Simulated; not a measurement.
# Hf2B3I, a composed functional: a self-consistent calculation at fixed positions

Program: an electronic-structure code (development build), plane waves with its own PAW datasets. The cell is a crystal's, with a point defect. It was generated, and needn't be a real material.

## Input

Lengths are in Å, energies in eV and positions fractional. Keys for the starting density, mixing and convergence are left out.

```yaml
crystal:
  lattice:
    - [5.399016, 3.077505, 0.017818]
    - [-1.805465, 3.087538, 0.01644]
    - [0.000764, 0.02148, 3.961793]
  atoms:
    - { symbol: Hf, position: [0.009346, 0.004408, 0.976122] }
    - { symbol: Hf, position: [0.527137, 0.467862, 0.972257] }
    - { symbol: B, position: [0.18243, 0.513594, 0.556678] }
    - { symbol: B, position: [0.652895, 0.044592, 0.534632] }
    - { symbol: B, position: [0.345633, 0.024816, 0.490491] }
    - { symbol: I, position: [0.880713, 0.510862, 0.532544] }
kpoints:
  mp_grid: { grid: [3, 5, 5], shift: [0.0, 0.5, 0.0] }
magnetization:
  spin_polarized: false
scf:
  occupations: { method: fermi_dirac, width: 0.0211 }
  lower_state_search: "off"
hamiltonian:
  pseudopotentials: { kind: paw }
  xc: { exchange: pbe, correlation: pbe }
basis:
  ecutwfc: 420
```

## Result

- Free energy: -39415.9959 eV per cell, -6569.3326 eV per atom (its zero depends on the PAW datasets)
- Energy extrapolated to zero smearing: -39415.9937 eV per cell
- Valence electrons: 78
- k-points at the start of the run: 38
- Spin: not polarised

Electrons near each atom are the smooth valence density's integral over a sphere (radii in Å: Hf 1.40, B 1.15, I 1.40). The spheres may overlap, only waves up to 11 Å⁻¹ are summed, and the values aren't ionic charges.

| Atom | Electrons |
|---|---|
| Hf 1 | 24.18 |
| Hf 2 | 23.87 |
| B 3 | 3.09 |
| B 4 | 2.91 |
| B 5 | 2.59 |
| I 6 | 15.91 |

Long-wave Fourier components of the smooth valence density, as its integral over the cell times exp(-iG·r), in electrons:

| h k l | d, Å | Re | Im |
|---|---|---|---|
| 1 0 0 | 6.214 | 9.22 | 10.3 |
| 0 0 1 | 3.962 | 22.4 | 10.1 |
| 0 1 0 | 3.576 | -9.29 | -4.25 |
| 1 0 1 | 3.349 | -8.04 | -2.48 |
| 1 0 -1 | 3.332 | -4.48 | -5.19 |
| 1 -1 0 | 3.115 | 24.7 | -13.7 |
| 2 0 0 | 3.107 | 33.1 | 1.09 |
| 1 1 0 | 3.085 | 25.3 | -5.59 |
| 0 1 1 | 2.667 | 8.69 | -6.21 |
| 0 1 -1 | 2.643 | 7.56 | -1.41 |
| 1 -1 -1 | 2.455 | 33.7 | -3.63 |
| 2 0 1 | 2.452 | 28.9 | -9.37 |
| 1 1 1 | 2.447 | 37.3 | 6.66 |
| 1 -1 1 | 2.442 | 37.0 | 2.80 |

This state isn't known to be the ground state.
